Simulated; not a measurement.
# MgCd2, PBE with spin-orbit coupling: a self-consistent calculation at fixed positions

Program: an electronic-structure code (development build), plane waves with its own PAW datasets. The cell is a known structure type with other elements put in, then strained and with its atoms displaced. It was generated, and needn't be a real material.

## Input

Lengths are in Å, energies in eV and positions fractional. Keys for the starting density, mixing and convergence are left out.

```yaml
crystal:
  lattice:
    - [3.569119, 0.038561, 0.026593]
    - [-1.751165, 2.936911, -0.097436]
    - [0.043932, -0.160504, 6.061041]
  atoms:
    - { symbol: Mg, position: [0.969642, 0.99175, 0.997742] }
    - { symbol: Cd, position: [0.32573, 0.675977, 0.775869] }
    - { symbol: Cd, position: [0.65738, 0.309668, 0.253473] }
kpoints:
  mp_grid: { grid: [6, 6, 3], shift: [0.5, 0.0, 0.5] }
magnetization:
  noncollinear: true
  spin_orbit: true
scf:
  occupations: { method: fermi_dirac }
hamiltonian:
  pseudopotentials: { kind: paw_fr }
  xc: pbe
basis:
  ecutwfc: 420
```

## Result

- Free energy: -18435.5602 eV per cell, -6145.1867 eV per atom (its zero depends on the PAW datasets)
- Energy extrapolated to zero smearing: -18435.5413 eV per cell
- Valence electrons: 50
- k-points at the start of the run: 54
- Spin: spinor wavefunctions, with every site's spin moment under 0.01 μB

Electrons near each atom are the smooth valence density's integral over a sphere (radii in Å: Mg 1.40, Cd 1.40). The spheres may overlap, only waves up to 11 Å⁻¹ are summed, and the values aren't ionic charges.

| Atom | Electrons |
|---|---|
| Mg 1 | 9.65 |
| Cd 2 | 18.92 |
| Cd 3 | 18.85 |

Long-wave Fourier components of the smooth valence density, as its integral over the cell times exp(-iG·r), in electrons:

| h k l | d, Å | Re | Im |
|---|---|---|---|
| 0 0 1 | 6.053 | 11.5 | -0.10 |
| 1 0 0 | 3.085 | -6.71 | 0.65 |
| 0 0 2 | 3.027 | -19.2 | 5.12 |
| 1 -1 0 | 3.024 | -8.67 | 0.86 |
| 0 1 0 | 2.952 | -3.76 | -0.13 |
| 1 0 -1 | 2.766 | -15.8 | -2.10 |
| 1 -1 1 | 2.751 | -14.7 | 2.87 |
| 1 0 1 | 2.732 | 27.2 | 0.57 |
| 0 1 -1 | 2.713 | 28.5 | 3.26 |
| 1 -1 -1 | 2.661 | 25.3 | 2.71 |
| 0 1 1 | 2.598 | -16.0 | 1.51 |
| 1 -1 2 | 2.185 | 15.2 | -0.63 |
| 1 0 -2 | 2.177 | 13.3 | 2.75 |
| 0 1 -2 | 2.174 | 16.6 | 2.62 |

This state isn't known to be the ground state.
